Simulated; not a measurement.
# PbDyAu, PBE with spin-orbit coupling: a self-consistent calculation at fixed positions

Program: an electronic-structure code (development build), plane waves with its own PAW datasets. The cell is strained, with displaced atoms. It was generated, and needn't be a real material.

## Input

Lengths are in Å, energies in eV and positions fractional. Keys for the starting density, mixing and convergence are left out.

```yaml
crystal:
  lattice:
    - [0.006579, 3.374734, 3.382305]
    - [3.364001, 0.031414, 3.35747]
    - [3.38159, 3.367488, 0.013826]
  atoms:
    - { symbol: Pb, position: [0.07359, 0.94338, 0.963136] }
    - { symbol: Dy, position: [0.486008, 0.453834, 0.566678], spin: 5, spin_axis: [0.70858, 0.70562, 0.0029] }
    - { symbol: Au, position: [0.295698, 0.279088, 0.226534] }
kpoints:
  mp_grid: { grid: [5, 5, 5], shift: [0.0, 0.5, 0.0] }
magnetization:
  noncollinear: true
  spin_orbit: true
scf:
  occupations: { method: fermi_dirac, width: 0.0579 }
hamiltonian:
  pseudopotentials: { kind: paw_fr }
  xc: pbe
basis:
  ecutwfc: 420
```

## Result

- Free energy: -35750.1860 eV per cell, -11916.7287 eV per atom (its zero depends on the PAW datasets)
- Energy extrapolated to zero smearing: -35750.1440 eV per cell
- Valence electrons: 53
- k-points at the start of the run: 125
- Spin: spinor wavefunctions
- Total spin moment of the cell: about (3.6, 2.9, -0.2) μB

Electrons near each atom are the smooth valence density's integral over a sphere (radii in Å: Pb 1.40, Dy 1.40, Au 1.40). The spheres may overlap, only waves up to 11 Å⁻¹ are summed, and the values aren't ionic charges. The spin moments are the program's own, under a smooth weight round each atom that overlaps its neighbours', so an atom can show some of a neighbour's spin and they needn't add up to the total.

| Atom | Electrons | Spin moment (x, y, z), μB |
|---|---|---|
| Pb 1 | 12.29 | 0.00, 0.00, 0.00 |
| Dy 2 | 17.94 | 3.40, 2.74, -0.22 |
| Au 3 | 18.11 | 0.01, 0.01, 0.00 |

Long-wave Fourier components of the smooth valence density, as the integral over the cell of the density times exp(-iG·r), in electrons:

| h k l | d, Å | Re | Im |
|---|---|---|---|
| 1 1 1 | 3.903 | -0.86 | 15.2 |
| 1 0 0 | 3.893 | -10.2 | -19.1 |
| 0 0 1 | 3.881 | -2.11 | -5.79 |
| 0 1 0 | 3.854 | -7.81 | -14.8 |
| 0 1 1 | 3.369 | 7.61 | 3.33 |
| 1 1 0 | 3.363 | 9.52 | 9.93 |
| 1 0 1 | 3.355 | 8.29 | -4.54 |
| 2 1 1 | 2.389 | 23.2 | -6.58 |
| 1 1 2 | 2.386 | 23.5 | -4.23 |
| 1 0 -1 | 2.384 | 21.6 | -2.36 |
| 1 2 1 | 2.376 | 22.9 | 0.73 |
| 1 -1 0 | 2.369 | 23.0 | -7.06 |
| 0 1 -1 | 2.362 | 21.8 | 4.45 |
| 1 2 2 | 2.035 | -7.91 | -2.35 |

This state isn't known to be the ground state. An open f shell has many self-consistent states, and a run often ends in a higher one.
